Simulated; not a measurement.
# Au2Sr2As2, r2SCAN: a self-consistent calculation at fixed positions

Program: an electronic-structure code (development build), plane waves with its own PAW datasets. The cell is a known structure type with other elements put in, at an estimated volume. It was generated, and needn't be a real material.

## Input

Lengths are in Å, energies in eV and positions fractional. Keys for the starting density, mixing and convergence are left out.

```yaml
crystal:
  lattice:
    - [2.289699, 3.965875, 0.0]
    - [-2.289699, 3.965875, 0.0]
    - [0.0, 0.0, 8.523641]
  atoms:
    - { symbol: Au, position: [0.0, 0.0, 0.0] }
    - { symbol: Au, position: [0.0, 0.0, 0.5] }
    - { symbol: Sr, position: [0.3333, 0.3334, 0.25] }
    - { symbol: Sr, position: [0.6666, 0.6667, 0.75] }
    - { symbol: As, position: [0.3333, 0.3334, 0.75] }
    - { symbol: As, position: [0.6666, 0.6667, 0.25] }
kpoints:
  mp_grid: { grid: [5, 5, 2], shift: [0.0, 0.0, 0.0] }
magnetization:
  spin_polarized: false
scf:
  occupations: { method: gaussian, width: 0.06 }
  lower_state_search: "off"
hamiltonian:
  pseudopotentials: { kind: paw }
  xc: r2scan
basis:
  ecutwfc: 500
```

## Result

- Free energy: -43166.0498 eV per cell, -7194.3416 eV per atom (its zero depends on the PAW datasets)
- Energy extrapolated to zero smearing: -43166.0475 eV per cell
- Valence electrons: 88
- k-points at the start of the run: 18
- Spin: not polarised

Electrons near each atom are the smooth valence density's integral over a sphere (radii in Å: Au 1.40, Sr 1.40, As 1.40). The spheres may overlap, only waves up to 11 Å⁻¹ are summed, and the values aren't ionic charges.

| Atom | Electrons |
|---|---|
| Au 1 | 17.68 |
| Au 2 | 17.68 |
| Sr 3 | 8.28 |
| Sr 4 | 8.28 |
| As 5 | 14.08 |
| As 6 | 14.08 |

Long-wave Fourier components of the smooth valence density, as its integral over the cell times exp(-iG·r), in electrons:

| h k l | d, Å | Re | Im |
|---|---|---|---|
| 0 0 2 | 4.262 | -7.75 | 0.00 |
| 0 1 0 | 3.966 | 10.8 | 0.01 |
| 1 0 0 | 3.966 | 10.8 | -0.01 |
| 1 1 0 | 3.966 | 10.8 | 0.00 |
| 0 1 1 | 3.596 | 9.80 | 0.00 |
| 0 1 -1 | 3.596 | -9.80 | 0.00 |
| 1 0 1 | 3.596 | 9.80 | 0.00 |
| 1 0 -1 | 3.596 | -9.80 | 0.00 |
| 1 1 1 | 3.596 | -9.80 | 0.00 |
| 1 1 -1 | 3.596 | 9.80 | 0.00 |
| 0 1 2 | 2.903 | 37.2 | 0.00 |
| 0 1 -2 | 2.903 | 37.2 | 0.00 |
| 1 0 2 | 2.903 | 37.2 | 0.00 |
| 1 0 -2 | 2.903 | 37.2 | 0.00 |

This state isn't known to be the ground state.
